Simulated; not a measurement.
# Pr2Te8K2, PBE: a self-consistent calculation at fixed positions

Program: an electronic-structure code (development build), plane waves with its own PAW datasets. The cell is strained, with displaced atoms. It was generated, and needn't be a real material.

## Input

Lengths are in Å, energies in eV and positions fractional. Keys for the starting density, mixing and convergence are left out.

```yaml
crystal:
  lattice:
    - [7.040965, -0.337917, -0.077516]
    - [-0.337917, 6.749224, 0.121584]
    - [-0.097979, 0.153679, 8.515838]
  atoms:
    - { symbol: Pr, position: [0.232136, 0.25587, 0.466666] }
    - { symbol: Pr, position: [0.78948, 0.763206, 0.506275] }
    - { symbol: Te, position: [0.594507, 0.106781, 0.322766] }
    - { symbol: Te, position: [0.412004, 0.618067, 0.32226] }
    - { symbol: Te, position: [0.882887, 0.397612, 0.294597] }
    - { symbol: Te, position: [0.105978, 0.902149, 0.277732] }
    - { symbol: Te, position: [0.595383, 0.41252, 0.697299] }
    - { symbol: Te, position: [0.450721, 0.880019, 0.724427] }
    - { symbol: Te, position: [0.881491, 0.096176, 0.720019] }
    - { symbol: Te, position: [0.118805, 0.618749, 0.699207] }
    - { symbol: K, position: [0.2683, 0.254162, 0.017552] }
    - { symbol: K, position: [0.722244, 0.762831, 0.994338] }
kpoints:
  mp_grid: { grid: [3, 3, 2], shift: [0.0, 0.5, 0.0] }
magnetization:
  spin_polarized: false
scf:
  occupations: { method: fermi_dirac }
  lower_state_search: "off"
hamiltonian:
  pseudopotentials: { kind: paw }
  xc: pbe
basis:
  ecutwfc: 420
```

## Result

- Free energy: -72792.8762 eV per cell, -6066.0730 eV per atom (its zero depends on the PAW datasets)
- Energy extrapolated to zero smearing: -72792.4694 eV per cell
- Valence electrons: 172
- k-points at the start of the run: 10
- Spin: not polarised

Electrons near each atom are the smooth valence density's integral over a sphere (radii in Å: Pr 1.40, Te 1.40, K 1.40). The spheres may overlap, only waves up to 11 Å⁻¹ are summed, and the values aren't ionic charges.

| Atom | Electrons |
|---|---|
| Pr 1 | 10.47 |
| Pr 2 | 10.50 |
| Te 3 | 14.16 |
| Te 4 | 14.16 |
| Te 5 | 14.17 |
| Te 6 | 14.18 |
| Te 7 | 14.08 |
| Te 8 | 14.10 |
| Te 9 | 14.12 |
| Te 10 | 14.12 |
| K 11 | 7.82 |
| K 12 | 7.86 |

Long-wave Fourier components of the smooth valence density, as its integral over the cell times exp(-iG·r), in electrons:

| h k l | d, Å | Re | Im |
|---|---|---|---|
| 0 0 1 | 8.510 | -40.8 | -0.72 |
| 1 0 0 | 7.014 | -4.94 | 4.65 |
| 0 1 0 | 6.722 | 1.28 | 4.30 |
| 1 0 -1 | 5.466 | 6.47 | 1.90 |
| 0 1 1 | 5.366 | -2.58 | -0.76 |
| 1 0 1 | 5.361 | -5.41 | -5.67 |
| 0 1 -1 | 5.189 | 10.2 | 0.36 |
| 1 -1 0 | 5.108 | -2.98 | 5.28 |
| 1 1 0 | 4.633 | 6.08 | 1.86 |
| 1 -1 -1 | 4.460 | 15.5 | 0.26 |
| 1 -1 1 | 4.303 | -2.50 | -1.46 |
| 0 0 2 | 4.255 | -49.2 | 8.50 |
| 1 1 1 | 4.088 | -12.7 | -3.41 |
| 1 1 -1 | 4.051 | -1.16 | -5.78 |

This state isn't known to be the ground state.
